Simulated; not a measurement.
# Ag2I2, PBE: a self-consistent calculation at fixed positions

Program: an electronic-structure code (development build), plane waves with its own PAW datasets. The cell matches entry 9008859 of the Crystallography Open Database, at 1.020 times its volume per atom.

## Input

Lengths are in Å, energies in eV and positions fractional. Keys for the starting density, mixing and convergence are left out.

```yaml
crystal:
  lattice:
    - [4.61033842, 0.0, 0.0]
    - [-2.30516921, 3.99267387, 0.0]
    - [0.0, 0.0, 7.54364108]
  atoms:
    - { symbol: Ag, position: [0.33333, 0.66667, 0.0] }
    - { symbol: Ag, position: [0.66666, 0.33333, 0.5] }
    - { symbol: I, position: [0.33333, 0.66667, 0.385] }
    - { symbol: I, position: [0.66666, 0.33333, 0.885] }
kpoints:
  mp_grid: { grid: [5, 5, 3], shift: [0.0, 0.0, 0.5] }
magnetization:
  spin_polarized: false
scf:
  occupations: { method: fermi_dirac }
  lower_state_search: "off"
hamiltonian:
  pseudopotentials: { kind: paw }
  xc: pbe
basis:
  ecutwfc: 420
```

## Result

- Free energy: -30207.9671 eV per cell, -7551.9918 eV per atom (its zero depends on the PAW datasets)
- Energy extrapolated to zero smearing: -30207.9670 eV per cell
- Valence electrons: 72
- k-points at the start of the run: 10
- Spin: not polarised

Electrons near each atom are the smooth valence density's integral over a sphere (radii in Å: Ag 1.40, I 1.40). The spheres may overlap, only waves up to 11 Å⁻¹ are summed, and the values aren't ionic charges.

| Atom | Electrons |
|---|---|
| Ag 1 | 17.99 |
| Ag 2 | 17.99 |
| I 3 | 15.14 |
| I 4 | 15.14 |

Long-wave Fourier components of the smooth valence density, as its integral over the cell times exp(-iG·r), in electrons:

| h k l | d, Å | Re | Im |
|---|---|---|---|
| 0 1 0 | 3.993 | -27.3 | 0.00 |
| 1 0 0 | 3.993 | -27.3 | 0.00 |
| 1 -1 0 | 3.993 | -27.3 | 0.00 |
| 0 0 2 | 3.772 | 32.0 | 23.7 |
| 0 1 1 | 3.529 | 13.1 | 9.37 |
| 0 1 -1 | 3.529 | -13.1 | 9.37 |
| 1 0 1 | 3.529 | -13.1 | -9.37 |
| 1 0 -1 | 3.529 | 13.1 | -9.37 |
| 1 -1 1 | 3.529 | 13.1 | 9.37 |
| 1 -1 -1 | 3.529 | -13.1 | 9.37 |
| 0 1 2 | 2.742 | -13.0 | -9.23 |
| 0 1 -2 | 2.742 | -13.0 | 9.23 |
| 1 0 2 | 2.742 | -13.0 | -9.23 |
| 1 0 -2 | 2.742 | -13.0 | 9.23 |

This state isn't known to be the ground state.
